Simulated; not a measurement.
# KGdB2, r2SCAN: a self-consistent calculation at fixed positions

Program: an electronic-structure code (development build), plane waves with its own PAW datasets. The cell is a known structure type with other elements put in, at an estimated volume. It was generated, and needn't be a real material.

## Input

Lengths are in Å, energies in eV and positions fractional. Keys for the starting density, mixing and convergence are left out.

```yaml
crystal:
  lattice:
    - [1.828733, 3.167449, 0.0]
    - [-1.828733, 3.167449, 0.0]
    - [0.0, -2.111633, 6.553703]
  atoms:
    - { symbol: K, position: [0.0, 0.0, 0.0] }
    - { symbol: Gd, position: [0.5, 0.5, 0.5] }
    - { symbol: B, position: [0.2416, 0.2416, 0.7248] }
    - { symbol: B, position: [0.7584, 0.7584, 0.2752] }
kpoints:
  mp_grid: { grid: [6, 6, 3], shift: [0.0, 0.0, 0.5] }
magnetization:
  spin_polarized: false
scf:
  occupations: { method: gaussian, width: 0.027 }
  lower_state_search: standard
hamiltonian:
  pseudopotentials: { kind: paw }
  xc: r2scan
basis:
  ecutwfc: 500
```

## Result

- Free energy: -11187.9814 eV per cell, -2796.9953 eV per atom (its zero depends on the PAW datasets)
- Energy extrapolated to zero smearing: -11187.9804 eV per cell
- Valence electrons: 33
- k-points at the start of the run: 34
- Spin: not polarised

Electrons near each atom are the smooth valence density's integral over a sphere (radii in Å: K 1.40, Gd 1.40, B 1.15). The spheres may overlap, only waves up to 11 Å⁻¹ are summed, and the values aren't ionic charges.

| Atom | Electrons |
|---|---|
| K 1 | 8.02 |
| Gd 2 | 16.00 |
| B 3 | 2.40 |
| B 4 | 2.40 |

Long-wave Fourier components of the smooth valence density, as its integral over the cell times exp(-iG·r), in electrons:

| h k l | d, Å | Re | Im |
|---|---|---|---|
| 0 0 1 | 6.554 | -8.84 | 0.00 |
| 0 0 2 | 3.277 | 13.8 | 0.00 |
| 0 1 0 | 3.127 | -5.37 | 0.00 |
| 1 1 -1 | 3.127 | -5.37 | 0.00 |
| 1 0 0 | 3.127 | -5.37 | 0.00 |
| 0 1 -1 | 3.015 | 12.9 | 0.00 |
| 1 1 0 | 3.015 | 12.9 | 0.00 |
| 1 0 -1 | 3.015 | 12.9 | 0.00 |
| 0 1 1 | 2.663 | 15.9 | 0.00 |
| 1 1 -2 | 2.663 | 15.9 | 0.00 |
| 1 0 1 | 2.663 | 15.9 | 0.00 |
| 0 1 -2 | 2.467 | -4.12 | 0.00 |
| 1 0 -2 | 2.467 | -4.12 | 0.00 |
| 1 1 1 | 2.467 | -4.12 | 0.00 |

This state isn't known to be the ground state.
